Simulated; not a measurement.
# Cr2Cl4Rb2MnF6, r2SCAN: a self-consistent calculation at fixed positions

Program: an electronic-structure code (development build), plane waves with its own PAW datasets. The cell is a stack of two films. It was generated, and needn't be a real material.

## Input

Lengths are in Å, energies in eV and positions fractional. Keys for the starting density, mixing and convergence are left out.

```yaml
crystal:
  lattice:
    - [6.322289, 0.061408, -0.101239]
    - [-0.058236, -6.355579, 0.213357]
    - [-0.136979, -0.304398, 8.651409]
  atoms:
    - { symbol: Cr, position: [0.759379, 0.702743, 0.109934] }
    - { symbol: Cr, position: [0.258301, 0.231713, 0.322396] }
    - { symbol: Cl, position: [0.106785, 0.982013, 0.115634] }
    - { symbol: Cl, position: [0.404529, 0.448062, 0.10492] }
    - { symbol: Cl, position: [0.908795, 0.492575, 0.309307] }
    - { symbol: Cl, position: [0.609306, 0.948895, 0.326458] }
    - { symbol: Rb, position: [0.001801, 0.53821, 0.823156] }
    - { symbol: Rb, position: [0.50051, 0.029233, 0.81407] }
    - { symbol: Mn, position: [0.017521, 0.053042, 0.552615] }
    - { symbol: F, position: [0.018872, 0.054394, 0.781717] }
    - { symbol: F, position: [0.80988, 0.265012, 0.553061] }
    - { symbol: F, position: [0.454438, 0.52213, 0.85429] }
    - { symbol: F, position: [0.191293, 0.849532, 0.588891] }
    - { symbol: F, position: [0.173943, 0.24375, 0.563464] }
    - { symbol: F, position: [0.783316, 0.86013, 0.577876] }
kpoints:
  mp_grid: { grid: [3, 3, 2], shift: [0.0, 0.0, 0.0] }
magnetization:
  spin_polarized: false
scf:
  occupations: { method: methfessel_paxton, width: 0.0897 }
  lower_state_search: "off"
hamiltonian:
  pseudopotentials: { kind: paw }
  xc: r2scan
basis:
  ecutwfc: 500
```

## Result

- Free energy: -26416.9993 eV per cell, -1761.1333 eV per atom (its zero depends on the PAW datasets)
- Energy extrapolated to zero smearing: -26416.9958 eV per cell
- Valence electrons: 131
- k-points at the start of the run: 10
- Spin: not polarised

Electrons near each atom are the smooth valence density's integral over a sphere (radii in Å: Cr 1.40, Cl 1.28, Rb 1.40, Mn 1.40, F 0.96). The spheres may overlap, only waves up to 11 Å⁻¹ are summed, and the values aren't ionic charges.

| Atom | Electrons |
|---|---|
| Cr 1 | 12.69 |
| Cr 2 | 12.69 |
| Cl 3 | 6.14 |
| Cl 4 | 6.17 |
| Cl 5 | 6.17 |
| Cl 6 | 6.10 |
| Rb 7 | 7.43 |
| Rb 8 | 7.43 |
| Mn 9 | 16.88 |
| F 10 | 6.68 |
| F 11 | 6.70 |
| F 12 | 6.65 |
| F 13 | 6.76 |
| F 14 | 6.92 |
| F 15 | 6.69 |

Long-wave Fourier components of the smooth valence density, as its integral over the cell times exp(-iG·r), in electrons:

| h k l | d, Å | Re | Im |
|---|---|---|---|
| 0 0 1 | 8.633 | -16.9 | 2.81 |
| 0 1 0 | 6.343 | 18.0 | -8.02 |
| 1 0 0 | 6.319 | 23.0 | -3.59 |
| 0 1 1 | 5.287 | -25.5 | 29.4 |
| 1 0 -1 | 5.176 | -23.4 | -3.44 |
| 1 0 1 | 5.026 | -19.6 | 13.7 |
| 0 1 -1 | 4.953 | -23.7 | 9.38 |
| 1 -1 0 | 4.516 | 36.8 | 0.17 |
| 1 1 0 | 4.439 | -9.52 | -10.3 |
| 0 0 2 | 4.317 | -0.02 | -13.7 |
| 1 -1 -1 | 4.123 | 6.38 | 1.24 |
| 1 1 1 | 3.990 | -6.80 | 32.4 |
| 1 1 -1 | 3.906 | -5.65 | -16.4 |
| 1 -1 1 | 3.890 | -6.55 | -17.4 |

This state isn't known to be the ground state.
